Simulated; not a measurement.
# Pd5Tl, PBE: a self-consistent calculation at fixed positions

Program: an electronic-structure code (development build), plane waves with its own PAW datasets. The cell is a known structure type with other elements put in, then strained and with its atoms displaced. It was generated, and needn't be a real material.

## Input

Lengths are in Å, energies in eV and positions fractional. Keys for the starting density, mixing and convergence are left out.

```yaml
crystal:
  lattice:
    - [4.303751, -0.027125, -0.111276]
    - [2.197427, -6.673516, -0.153925]
    - [0.115147, -0.060563, -4.257936]
  atoms:
    - { symbol: Pd, position: [0.166704, 0.72234, 0.539015] }
    - { symbol: Pd, position: [0.857697, 0.257251, 0.598592] }
    - { symbol: Pd, position: [0.492584, 0.993558, 0.471414] }
    - { symbol: Tl, position: [0.03044, 0.92577, 0.953641] }
    - { symbol: Pd, position: [0.24238, 0.328021, 0.989259] }
    - { symbol: Pd, position: [0.63385, 0.663701, 0.952453] }
kpoints:
  mp_grid: { grid: [5, 3, 4], shift: [0.0, 0.0, 0.5] }
magnetization:
  spin_polarized: false
scf:
  occupations: { method: fermi_dirac }
  lower_state_search: "off"
hamiltonian:
  pseudopotentials: { kind: paw }
  xc: pbe
basis:
  ecutwfc: 420
```

## Result

- Free energy: -46305.4415 eV per cell, -7717.5736 eV per atom (its zero depends on the PAW datasets)
- Energy extrapolated to zero smearing: -46305.3405 eV per cell
- Valence electrons: 103
- k-points at the start of the run: 30
- Spin: not polarised

Electrons near each atom are the smooth valence density's integral over a sphere (radii in Å: Pd 1.40, Tl 1.40). The spheres may overlap, only waves up to 11 Å⁻¹ are summed, and the values aren't ionic charges.

| Atom | Electrons |
|---|---|
| Pd 1 | 17.43 |
| Pd 2 | 17.10 |
| Pd 3 | 17.12 |
| Tl 4 | 11.62 |
| Pd 5 | 16.98 |
| Pd 6 | 17.11 |

Long-wave Fourier components of the smooth valence density, as its integral over the cell times exp(-iG·r), in electrons:

| h k l | d, Å | Re | Im |
|---|---|---|---|
| 0 1 0 | 6.657 | 6.62 | 5.04 |
| 0 0 1 | 4.252 | -2.89 | 17.1 |
| 1 1 0 | 4.105 | -0.91 | -6.53 |
| 1 0 0 | 4.077 | 1.88 | -7.15 |
| 0 1 1 | 3.631 | -15.1 | -3.30 |
| 0 1 -1 | 3.538 | -16.8 | 3.81 |
| 0 2 0 | 3.329 | -20.2 | 3.36 |
| 1 2 0 | 3.107 | -2.80 | 12.4 |
| 1 -1 0 | 3.070 | -5.13 | 6.86 |
| 1 1 1 | 3.045 | -6.98 | 5.74 |
| 1 0 1 | 3.005 | -4.84 | 5.82 |
| 1 0 -1 | 2.884 | 3.54 | -8.73 |
| 1 1 -1 | 2.870 | -16.1 | -12.9 |
| 0 2 1 | 2.658 | 1.88 | -4.94 |

This state isn't known to be the ground state.
